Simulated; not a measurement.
# AuNd4In4, r2SCAN: a self-consistent calculation at fixed positions

Program: an electronic-structure code (development build), plane waves with its own PAW datasets. The system is an isolated atom, molecule or cluster in a periodic box.

## Input

Lengths are in Å, energies in eV and positions fractional. Keys for the starting density, mixing and convergence are left out.

```yaml
crystal:
  lattice:
    - [14.739956, 0.0, 0.0]
    - [0.0, 14.739956, 0.0]
    - [0.0, 0.0, 14.739956]
  atoms:
    - { symbol: Au, position: [0.5, 0.5, 0.5] }
    - { symbol: Nd, position: [0.381030839, 0.381030839, 0.381030839] }
    - { symbol: Nd, position: [0.618969161, 0.618969161, 0.381030839] }
    - { symbol: Nd, position: [0.618969161, 0.381030839, 0.618969161] }
    - { symbol: In, position: [0.618969161, 0.381030839, 0.381030839] }
    - { symbol: Nd, position: [0.381030839, 0.618969161, 0.618969161] }
    - { symbol: In, position: [0.381030839, 0.618969161, 0.381030839] }
    - { symbol: In, position: [0.381030839, 0.381030839, 0.618969161] }
    - { symbol: In, position: [0.618969161, 0.618969161, 0.618969161] }
kpoints:
  mp_grid: { grid: [1, 1, 1], shift: [0.0, 0.0, 0.0] }
magnetization:
  spin_polarized: false
scf:
  occupations: { method: fermi_dirac }
hamiltonian:
  pseudopotentials: { kind: paw }
  xc: r2scan
basis:
  ecutwfc: 500
```

## Result

- Free energy: -64970.7986 eV per cell, -7218.9776 eV per atom (its zero depends on the PAW datasets)
- Energy extrapolated to zero smearing: -64969.7181 eV per cell
- Valence electrons: 127
- k-points at the start of the run: 1 (the crystal's symmetry wasn't imposed)
- Spin: not polarised

Electrons near each atom are the smooth valence density's integral over a sphere (radii in Å: Au 1.40, Nd 1.40, In 1.40). The spheres may overlap, only waves up to 11 Å⁻¹ are summed, and the values aren't ionic charges.

| Atom | Electrons |
|---|---|
| Au 1 | 17.93 |
| Nd 2 | 11.49 |
| Nd 3 | 11.49 |
| Nd 4 | 11.49 |
| In 5 | 11.33 |
| Nd 6 | 11.49 |
| In 7 | 11.33 |
| In 8 | 11.33 |
| In 9 | 11.33 |

Long-wave Fourier components of the smooth valence density, as its integral over the cell times exp(-iG·r), in electrons:

| h k l | d, Å | Re | Im |
|---|---|---|---|
| 0 0 1 | 14.740 | -95.3 | 0.00 |
| 0 1 0 | 14.740 | -95.3 | 0.00 |
| 1 0 0 | 14.740 | -95.3 | 0.00 |
| 0 1 1 | 10.423 | 72.6 | 0.00 |
| 0 1 -1 | 10.423 | 72.6 | 0.00 |
| 1 0 1 | 10.423 | 72.6 | 0.00 |
| 1 0 -1 | 10.423 | 72.6 | 0.00 |
| 1 1 0 | 10.423 | 72.6 | 0.00 |
| 1 -1 0 | 10.423 | 72.6 | 0.00 |
| 1 1 1 | 8.510 | -56.5 | -0.54 |
| 1 1 -1 | 8.510 | -56.5 | 0.54 |
| 1 -1 1 | 8.510 | -56.5 | 0.54 |
| 1 -1 -1 | 8.510 | -56.5 | -0.54 |
| 0 0 2 | 7.370 | 25.3 | 0.00 |

This state isn't known to be the ground state.
